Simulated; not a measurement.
# FBH4, a composed functional: a self-consistent calculation at fixed positions

Program: an electronic-structure code (development build), plane waves with its own PAW datasets. The cell is a known structure type with other elements put in, at an estimated volume. It was generated, and needn't be a real material.

## Input

Lengths are in Å, energies in eV and positions fractional. Keys for the starting density, mixing and convergence are left out.

```yaml
crystal:
  lattice:
    - [2.192093, 2.096698, 0.0]
    - [2.192093, -2.096698, 0.0]
    - [0.0, 0.0, -3.193296]
  atoms:
    - { symbol: F, position: [0.0, 0.0, 0.0] }
    - { symbol: B, position: [0.5, 0.5, 0.5] }
    - { symbol: H, position: [0.501, 0.259, 0.673] }
    - { symbol: H, position: [0.499, 0.741, 0.673] }
    - { symbol: H, position: [0.259, 0.501, 0.327] }
    - { symbol: H, position: [0.741, 0.499, 0.327] }
kpoints:
  mp_grid: { grid: [6, 6, 6], shift: [0.5, 0.5, 0.5] }
magnetization:
  spin_polarized: false
scf:
  occupations: { method: fermi_dirac }
  lower_state_search: "off"
hamiltonian:
  pseudopotentials: { kind: paw }
  xc: { exchange: { slater: 0.14, b88: 0.86 }, correlation: lyp }
basis:
  ecutwfc: 420
```

## Result

- Free energy: -1011.8960 eV per cell, -168.6493 eV per atom (its zero depends on the PAW datasets)
- Energy extrapolated to zero smearing: -1011.8399 eV per cell
- Valence electrons: 14
- k-points at the start of the run: 36
- Spin: not polarised

Electrons near each atom are the smooth valence density's integral over a sphere (radii in Å: F 0.96, B 1.15, H 0.66). The spheres may overlap, only waves up to 11 Å⁻¹ are summed, and the values aren't ionic charges.

| Atom | Electrons |
|---|---|
| F 1 | 6.47 |
| B 2 | 4.74 |
| H 3 | 0.98 |
| H 4 | 0.98 |
| H 5 | 0.98 |
| H 6 | 0.98 |

Long-wave Fourier components of the smooth valence density, as its integral over the cell times exp(-iG·r), in electrons:

| h k l | d, Å | Re | Im |
|---|---|---|---|
| 0 0 1 | 3.193 | 2.60 | 0.00 |
| 0 1 0 | 3.030 | 2.38 | 0.00 |
| 1 0 0 | 3.030 | 2.38 | 0.00 |
| 0 1 1 | 2.198 | 5.71 | 0.84 |
| 0 1 -1 | 2.198 | 5.71 | -0.84 |
| 1 0 1 | 2.198 | 5.71 | -0.84 |
| 1 0 -1 | 2.198 | 5.71 | 0.84 |
| 1 1 0 | 2.192 | 5.38 | 0.00 |
| 1 -1 0 | 2.097 | 5.19 | 0.00 |
| 1 1 1 | 1.807 | 2.92 | 0.00 |
| 1 1 -1 | 1.807 | 2.92 | 0.00 |
| 1 -1 1 | 1.753 | 2.80 | 0.00 |
| 1 -1 -1 | 1.753 | 2.80 | 0.00 |
| 0 0 2 | 1.597 | 2.39 | 0.00 |

This state isn't known to be the ground state.
